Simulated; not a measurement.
# Rb3Br6Sc, PBE: a self-consistent calculation at fixed positions

Program: an electronic-structure code (development build), plane waves with its own PAW datasets. The cell is a known structure type with other elements put in, then strained and with its atoms displaced. It was generated, and needn't be a real material.

## Input

Lengths are in Å, energies in eV and positions fractional. Keys for the starting density, mixing and convergence are left out.

```yaml
crystal:
  lattice:
    - [-0.264819, 5.536251, 5.658625]
    - [5.564946, -0.169055, 5.562861]
    - [5.59569, 5.471232, -0.1998]
  atoms:
    - { symbol: Rb, position: [0.274325, 0.262054, 0.239606] }
    - { symbol: Rb, position: [0.748657, 0.74837, 0.761815] }
    - { symbol: Rb, position: [0.482667, 0.502673, 0.497773] }
    - { symbol: Br, position: [0.235836, 0.77149, 0.75247] }
    - { symbol: Br, position: [0.792106, 0.230169, 0.757539] }
    - { symbol: Br, position: [0.791671, 0.218247, 0.232878] }
    - { symbol: Br, position: [0.23391, 0.766167, 0.220553] }
    - { symbol: Br, position: [0.766918, 0.782551, 0.218648] }
    - { symbol: Br, position: [0.223568, 0.226476, 0.764498] }
    - { symbol: Sc, position: [0.005889, 0.978633, 0.003446] }
kpoints:
  mp_grid: { grid: [3, 3, 3], shift: [0.5, 0.5, 0.5] }
magnetization:
  spin_polarized: false
scf:
  occupations: { method: gaussian, width: 0.0739 }
  lower_state_search: "off"
hamiltonian:
  pseudopotentials: { kind: paw }
  xc: pbe
basis:
  ecutwfc: 420
```

## Result

- Free energy: -28653.8080 eV per cell, -2865.3808 eV per atom (its zero depends on the PAW datasets)
- Energy extrapolated to zero smearing: -28653.8080 eV per cell
- Valence electrons: 80
- k-points at the start of the run: 14
- Spin: not polarised

Electrons near each atom are the smooth valence density's integral over a sphere (radii in Å: Rb 1.40, Br 1.40, Sc 1.40). The spheres may overlap, only waves up to 11 Å⁻¹ are summed, and the values aren't ionic charges.

| Atom | Electrons |
|---|---|
| Rb 1 | 7.42 |
| Rb 2 | 7.42 |
| Rb 3 | 7.54 |
| Br 4 | 6.14 |
| Br 5 | 6.14 |
| Br 6 | 6.12 |
| Br 7 | 6.18 |
| Br 8 | 6.15 |
| Br 9 | 6.14 |
| Sc 10 | 9.65 |

Long-wave Fourier components of the smooth valence density, as its integral over the cell times exp(-iG·r), in electrons:

| h k l | d, Å | Re | Im |
|---|---|---|---|
| 1 0 0 | 6.706 | 6.77 | -1.36 |
| 0 0 1 | 6.604 | 6.85 | -0.03 |
| 0 1 0 | 6.563 | 6.71 | 1.31 |
| 1 1 1 | 6.303 | 7.52 | -0.08 |
| 1 1 0 | 5.704 | 14.0 | 1.54 |
| 0 1 1 | 5.703 | 13.6 | 1.83 |
| 1 0 1 | 5.584 | 13.6 | 1.97 |
| 1 0 -1 | 4.143 | 16.2 | -0.30 |
| 1 -1 0 | 4.077 | 16.5 | 1.25 |
| 0 1 -1 | 4.031 | 16.1 | 1.75 |
| 2 1 1 | 3.951 | 16.0 | -1.32 |
| 1 2 1 | 3.932 | 15.8 | 0.20 |
| 1 1 2 | 3.908 | 15.7 | -0.15 |
| 1 -1 -1 | 3.518 | 2.21 | -1.38 |

This state isn't known to be the ground state.
